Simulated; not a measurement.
# Pb2Sb2O4Cl2, a composed functional: a self-consistent calculation at fixed positions

Program: an electronic-structure code (development build), plane waves with its own PAW datasets. The cell is disordered. It was generated, and needn't be a real material.

## Input

Lengths are in Å, energies in eV and positions fractional. Keys for the starting density, mixing and convergence are left out.

```yaml
crystal:
  lattice:
    - [6.382103, -0.062597, -0.144859]
    - [-0.972849, 5.283107, -1.398676]
    - [-1.191039, -0.374579, 6.039706]
  atoms:
    - { symbol: Pb, position: [0.307779, 0.538604, 0.6788] }
    - { symbol: Pb, position: [0.026137, 0.071193, 0.204982] }
    - { symbol: Sb, position: [0.700446, 0.51816, 0.06477] }
    - { symbol: Sb, position: [0.907993, 0.177186, 0.728139] }
    - { symbol: O, position: [0.139281, 0.690096, 0.329786] }
    - { symbol: O, position: [0.401803, 0.046831, 0.762574] }
    - { symbol: O, position: [0.290693, 0.444559, 0.124861] }
    - { symbol: O, position: [0.942213, 0.704713, 0.567264] }
    - { symbol: Cl, position: [0.528511, 0.811544, 0.415329] }
    - { symbol: Cl, position: [0.59758, 0.325626, 0.417412] }
kpoints:
  mp_grid: { grid: [3, 4, 3], shift: [0.5, 0.5, 0.0] }
magnetization:
  spin_polarized: false
scf:
  occupations: { method: fermi_dirac, width: 0.1084 }
  lower_state_search: "off"
hamiltonian:
  pseudopotentials: { kind: paw }
  xc: { exchange: rpbe, correlation: none }
basis:
  ecutwfc: 420
```

## Result

- Free energy: -40768.3007 eV per cell, -4076.8301 eV per atom (its zero depends on the PAW datasets)
- Energy extrapolated to zero smearing: -40768.1830 eV per cell
- Valence electrons: 96
- k-points at the start of the run: 18
- Spin: not polarised

Electrons near each atom are the smooth valence density's integral over a sphere (radii in Å: Pb 1.40, Sb 1.40, O 0.95, Cl 1.28). The spheres may overlap, only waves up to 11 Å⁻¹ are summed, and the values aren't ionic charges.

| Atom | Electrons |
|---|---|
| Pb 1 | 11.84 |
| Pb 2 | 11.85 |
| Sb 3 | 12.78 |
| Sb 4 | 12.83 |
| O 5 | 5.33 |
| O 6 | 5.34 |
| O 7 | 5.37 |
| O 8 | 5.34 |
| Cl 9 | 6.18 |
| Cl 10 | 6.20 |

Long-wave Fourier components of the smooth valence density, as its integral over the cell times exp(-iG·r), in electrons:

| h k l | d, Å | Re | Im |
|---|---|---|---|
| 1 0 0 | 6.034 | 6.17 | -0.28 |
| 0 0 1 | 5.704 | -5.38 | 0.16 |
| 0 1 0 | 5.171 | -11.2 | -4.54 |
| 1 0 -1 | 4.876 | -1.78 | 7.64 |
| 0 1 -1 | 4.646 | -11.6 | -9.94 |
| 1 -1 0 | 4.531 | 7.65 | 6.95 |
| 1 -1 1 | 3.682 | -0.93 | -15.1 |
| 1 1 -1 | 3.681 | 3.88 | -10.9 |
| 1 0 1 | 3.667 | 1.29 | 3.38 |
| 1 1 0 | 3.513 | 17.9 | -2.84 |
| 1 -1 -1 | 3.428 | 21.3 | 4.89 |
| 0 1 1 | 3.334 | 1.83 | -4.90 |
| 2 0 -1 | 3.038 | 15.0 | -1.72 |
| 2 0 0 | 3.017 | 2.63 | 5.92 |

This state isn't known to be the ground state.
